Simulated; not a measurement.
# NaLi5Sn4, a composed functional: a self-consistent calculation at fixed positions

Program: an electronic-structure code (development build), plane waves with its own PAW datasets. The cell is strained, with displaced atoms. It was generated, and needn't be a real material.

## Input

Lengths are in Å, energies in eV and positions fractional. Keys for the starting density, mixing and convergence are left out.

```yaml
crystal:
  lattice:
    - [4.767902, -0.004364, -0.001653]
    - [-2.387731, 4.133405, -0.00035]
    - [-2.388922, 1.376207, 10.721269]
  atoms:
    - { symbol: Na, position: [0.499713, 0.547366, 0.492146] }
    - { symbol: Li, position: [0.573884, 0.426958, 0.764718] }
    - { symbol: Li, position: [0.925085, 0.0503, 0.808986] }
    - { symbol: Sn, position: [0.735359, 0.218232, 0.30065] }
    - { symbol: Sn, position: [0.718423, 0.348085, 0.04053] }
    - { symbol: Li, position: [0.880161, 0.133347, 0.590451] }
    - { symbol: Sn, position: [0.126421, 0.762419, 0.648675] }
    - { symbol: Li, position: [0.038249, 0.855815, 0.197561] }
    - { symbol: Sn, position: [0.308591, 0.714764, 0.931731] }
    - { symbol: Li, position: [0.187849, 0.845914, 0.414532] }
kpoints:
  mp_grid: { grid: [5, 5, 2], shift: [0.0, 0.0, 0.5] }
magnetization:
  spin_polarized: false
scf:
  occupations: { method: gaussian, width: 0.0822 }
  lower_state_search: "off"
hamiltonian:
  pseudopotentials: { kind: paw }
  xc:
    exchange: { pbe: { weight: 1.0, kappa: 0.936, mu: 0.1464 } }
    correlation: lyp
basis:
  ecutwfc: 420
```

## Result

- Free energy: -26329.2631 eV per cell, -2632.9263 eV per atom (its zero depends on the PAW datasets)
- Energy extrapolated to zero smearing: -26329.2573 eV per cell
- Valence electrons: 80
- k-points at the start of the run: 25
- Spin: not polarised

Electrons near each atom are the smooth valence density's integral over a sphere (radii in Å: Na 1.40, Li 1.40, Sn 1.40). The spheres may overlap, only waves up to 11 Å⁻¹ are summed, and the values aren't ionic charges.

| Atom | Electrons |
|---|---|
| Na 1 | 8.37 |
| Li 2 | 2.66 |
| Li 3 | 2.61 |
| Sn 4 | 12.31 |
| Sn 5 | 12.30 |
| Li 6 | 2.84 |
| Sn 7 | 12.41 |
| Li 8 | 2.62 |
| Sn 9 | 12.27 |
| Li 10 | 2.82 |

Long-wave Fourier components of the smooth valence density, as its integral over the cell times exp(-iG·r), in electrons:

| h k l | d, Å | Re | Im |
|---|---|---|---|
| 0 0 1 | 10.721 | 1.53 | 2.64 |
| 0 0 2 | 5.360 | 8.75 | 0.20 |
| 1 -1 -1 | 4.099 | -11.8 | -5.05 |
| 0 1 0 | 4.098 | -8.28 | 4.29 |
| 1 0 0 | 4.092 | -2.32 | 4.20 |
| 1 -1 0 | 4.003 | -22.4 | -7.92 |
| 0 1 1 | 4.001 | -21.6 | -5.52 |
| 1 0 -1 | 3.998 | -20.2 | -1.37 |
| 1 -1 -2 | 3.676 | 15.4 | 4.92 |
| 0 1 -1 | 3.675 | 14.8 | -2.52 |
| 1 0 1 | 3.670 | 14.1 | 6.85 |
| 0 0 3 | 3.574 | 15.5 | 8.43 |
| 1 -1 1 | 3.477 | -11.9 | 3.68 |
| 0 1 2 | 3.475 | -11.5 | 6.94 |

This state isn't known to be the ground state.
